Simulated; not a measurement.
# Cs2Co2Cl6, a composed functional: a self-consistent calculation at fixed positions

Program: an electronic-structure code (development build), plane waves with its own PAW datasets. The cell is strained, with displaced atoms. It was generated, and needn't be a real material.

## Input

Lengths are in Å, energies in eV and positions fractional. Keys for the starting density, mixing and convergence are left out.

```yaml
crystal:
  lattice:
    - [7.055718, -0.050411, 0.092075]
    - [-3.571516, 6.104293, -0.053086]
    - [0.077111, -0.006816, 6.095849]
  atoms:
    - { symbol: Cs, position: [0.31126, 0.659158, 0.767743] }
    - { symbol: Cs, position: [0.680298, 0.348453, 0.245666] }
    - { symbol: Co, position: [0.995617, 0.977994, 0.020719] }
    - { symbol: Co, position: [0.998288, 0.998539, 0.502507] }
    - { symbol: Cl, position: [0.159873, 0.847696, 0.240236] }
    - { symbol: Cl, position: [0.319957, 0.16302, 0.757223] }
    - { symbol: Cl, position: [0.140035, 0.309857, 0.24125] }
    - { symbol: Cl, position: [0.847079, 0.151318, 0.758558] }
    - { symbol: Cl, position: [0.687997, 0.846658, 0.244567] }
    - { symbol: Cl, position: [0.832521, 0.672713, 0.755076] }
kpoints:
  mp_grid: { grid: [3, 3, 3], shift: [0.0, 0.0, 0.5] }
magnetization:
  spin_polarized: false
scf:
  occupations: { method: fermi_dirac }
  lower_state_search: "off"
hamiltonian:
  pseudopotentials: { kind: paw }
  xc: { exchange: r2scan, correlation: pbe }
basis:
  ecutwfc: 500
```

## Result

- Free energy: -28147.7240 eV per cell, -2814.7724 eV per atom (its zero depends on the PAW datasets)
- Energy extrapolated to zero smearing: -28147.5553 eV per cell
- Valence electrons: 94
- k-points at the start of the run: 14
- Spin: not polarised

Electrons near each atom are the smooth valence density's integral over a sphere (radii in Å: Cs 1.40, Co 1.39, Cl 1.28). The spheres may overlap, only waves up to 11 Å⁻¹ are summed, and the values aren't ionic charges.

| Atom | Electrons |
|---|---|
| Cs 1 | 6.70 |
| Cs 2 | 6.70 |
| Co 3 | 16.39 |
| Co 4 | 16.18 |
| Cl 5 | 6.30 |
| Cl 6 | 6.24 |
| Cl 7 | 6.26 |
| Cl 8 | 6.26 |
| Cl 9 | 6.28 |
| Cl 10 | 6.26 |

Long-wave Fourier components of the smooth valence density, as its integral over the cell times exp(-iG·r), in electrons:

| h k l | d, Å | Re | Im |
|---|---|---|---|
| 1 -1 0 | 6.139 | 32.3 | -1.71 |
| 0 0 1 | 6.094 | 2.48 | -1.74 |
| 0 1 0 | 6.079 | 31.9 | 1.95 |
| 1 0 0 | 6.064 | 34.3 | 1.03 |
| 1 -1 1 | 4.377 | -1.42 | -2.75 |
| 1 0 1 | 4.344 | 1.92 | -2.49 |
| 0 1 -1 | 4.308 | 0.30 | 4.19 |
| 0 1 1 | 4.300 | -0.84 | -0.06 |
| 1 -1 -1 | 4.276 | 0.60 | 0.28 |
| 1 0 -1 | 4.254 | -1.81 | 1.82 |
| 1 -2 0 | 3.536 | 25.9 | -2.10 |
| 2 -1 0 | 3.527 | 26.1 | 1.20 |
| 1 1 0 | 3.492 | 25.9 | 1.64 |
| 2 -1 1 | 3.087 | -1.11 | -2.50 |

This state isn't known to be the ground state.
